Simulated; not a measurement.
# KZn4As3, a composed functional: a self-consistent calculation at fixed positions

Program: an electronic-structure code (development build), plane waves with its own PAW datasets. The cell is a known structure type with other elements put in, at an estimated volume, with no exact symmetry. It was generated, and needn't be a real material.

## Input

Lengths are in Å, energies in eV and positions fractional. Keys for the starting density, mixing and convergence are left out.

```yaml
crystal:
  lattice:
    - [3.9637761, 0.0226459, -0.00483808]
    - [0.0226459, 3.99043239, -0.00841194]
    - [-0.01223784, -0.02127886, 10.19902009]
  atoms:
    - { symbol: K, position: [0.994913, 0.060782, 0.508583] }
    - { symbol: Zn, position: [0.949213, 0.545649, 0.135622] }
    - { symbol: Zn, position: [0.524953, 0.985775, 0.150357] }
    - { symbol: Zn, position: [0.001615, 0.526002, 0.839688] }
    - { symbol: Zn, position: [0.562854, 0.029108, 0.847188] }
    - { symbol: As, position: [0.529387, 0.481268, 0.27413] }
    - { symbol: As, position: [0.493678, 0.516515, 0.714874] }
    - { symbol: As, position: [0.976977, 0.951982, 0.003105] }
kpoints:
  mp_grid: { grid: [5, 5, 2], shift: [0.5, 0.0, 0.5] }
magnetization:
  spin_polarized: false
scf:
  occupations: { method: fermi_dirac, width: 0.0578 }
  lower_state_search: "off"
hamiltonian:
  pseudopotentials: { kind: paw }
  xc:
    exchange: { pbe: { weight: 1.0, kappa: 0.601, mu: 0.1365 } }
    correlation: pbe
basis:
  ecutwfc: 420
```

## Result

- Free energy: -29072.4068 eV per cell, -3634.0509 eV per atom (its zero depends on the PAW datasets)
- Energy extrapolated to zero smearing: -29072.4068 eV per cell
- Valence electrons: 102
- k-points at the start of the run: 25
- Spin: not polarised

Electrons near each atom are the smooth valence density's integral over a sphere (radii in Å: K 1.40, Zn 1.40, As 1.40). The spheres may overlap, only waves up to 11 Å⁻¹ are summed, and the values aren't ionic charges.

| Atom | Electrons |
|---|---|
| K 1 | 7.82 |
| Zn 2 | 11.88 |
| Zn 3 | 11.68 |
| Zn 4 | 11.62 |
| Zn 5 | 11.59 |
| As 6 | 14.35 |
| As 7 | 14.32 |
| As 8 | 14.66 |

Long-wave Fourier components of the smooth valence density, as its integral over the cell times exp(-iG·r), in electrons:

| h k l | d, Å | Re | Im |
|---|---|---|---|
| 0 0 1 | 10.199 | 27.8 | 1.13 |
| 0 0 2 | 5.099 | -16.8 | -3.92 |
| 0 1 0 | 3.990 | -6.28 | 4.42 |
| 1 0 0 | 3.964 | -5.28 | 11.7 |
| 0 1 -1 | 3.721 | 9.07 | 8.49 |
| 0 1 1 | 3.711 | 10.0 | 6.82 |
| 1 0 -1 | 3.697 | 6.99 | 4.33 |
| 1 0 1 | 3.691 | 13.1 | 7.72 |
| 0 0 3 | 3.400 | -16.6 | -2.80 |
| 0 1 -2 | 3.149 | 29.1 | -0.02 |
| 0 1 2 | 3.136 | 37.1 | 1.45 |
| 1 0 -2 | 3.133 | 34.9 | -2.39 |
| 1 0 2 | 3.126 | 35.4 | -0.93 |
| 1 1 0 | 2.828 | 1.52 | 7.47 |

This state isn't known to be the ground state.
